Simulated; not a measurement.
# B2Ru2Er, a composed functional: a self-consistent calculation at fixed positions

Program: an electronic-structure code (development build), plane waves with its own PAW datasets. The cell is a crystal's, with a point defect. It was generated, and needn't be a real material.

## Input

Lengths are in Å, energies in eV and positions fractional. Keys for the starting density, mixing and convergence are left out.

```yaml
crystal:
  lattice:
    - [2.781311, 4.827464, -0.002842]
    - [-2.747608, 4.808006, -0.024613]
    - [0.012015, -0.008747, 3.049565]
  atoms:
    - { symbol: B, position: [0.371103, 0.295586, 0.042796] }
    - { symbol: B, position: [0.733293, 0.694452, 0.003517] }
    - { symbol: Ru, position: [0.484444, 0.500459, 0.582545] }
    - { symbol: Ru, position: [0.514697, 0.028758, 0.503219] }
    - { symbol: Er, position: [0.015696, 0.980535, 0.015836] }
kpoints:
  mp_grid: { grid: [4, 4, 6], shift: [0.5, 0.5, 0.5] }
magnetization:
  spin_polarized: false
scf:
  occupations: { method: cold, width: 0.0158 }
  lower_state_search: "off"
hamiltonian:
  pseudopotentials: { kind: paw }
  xc: { exchange: b88, correlation: pbe }
basis:
  ecutwfc: 420
```

## Result

- Free energy: -24219.8934 eV per cell, -4843.9787 eV per atom (its zero depends on the PAW datasets)
- Energy extrapolated to zero smearing: -24219.8934 eV per cell
- Valence electrons: 60
- k-points at the start of the run: 48
- Spin: not polarised

Electrons near each atom are the smooth valence density's integral over a sphere (radii in Å: B 1.15, Ru 1.40, Er 1.40). The spheres may overlap, only waves up to 11 Å⁻¹ are summed, and the values aren't ionic charges.

| Atom | Electrons |
|---|---|
| B 1 | 3.21 |
| B 2 | 2.45 |
| Ru 3 | 15.21 |
| Ru 4 | 15.65 |
| Er 5 | 20.06 |

Long-wave Fourier components of the smooth valence density, as the integral over the cell of the density times exp(-iG·r), in electrons:

| h k l | d, Å | Re | Im |
|---|---|---|---|
| 1 1 0 | 4.818 | 15.6 | 6.18 |
| 1 0 0 | 4.810 | -9.52 | -1.31 |
| 0 1 0 | 4.781 | 16.4 | -0.13 |
| 0 0 1 | 3.050 | -1.03 | 3.21 |
| 2 1 0 | 2.786 | 15.0 | -7.23 |
| 1 2 0 | 2.769 | -1.31 | 4.63 |
| 1 -1 0 | 2.764 | 15.4 | -3.75 |
| 1 1 -1 | 2.583 | 12.8 | -4.99 |
| 0 1 -1 | 2.582 | 11.5 | 8.24 |
| 1 0 1 | 2.580 | 27.5 | -6.40 |
| 1 0 -1 | 2.571 | 27.2 | 4.21 |
| 1 1 1 | 2.570 | 12.4 | 0.61 |
| 0 1 1 | 2.560 | 11.3 | -2.15 |
| 2 2 0 | 2.409 | 26.2 | -2.00 |

This state isn't known to be the ground state. Spin polarisation was switched off, and a magnetic state may lie much lower.
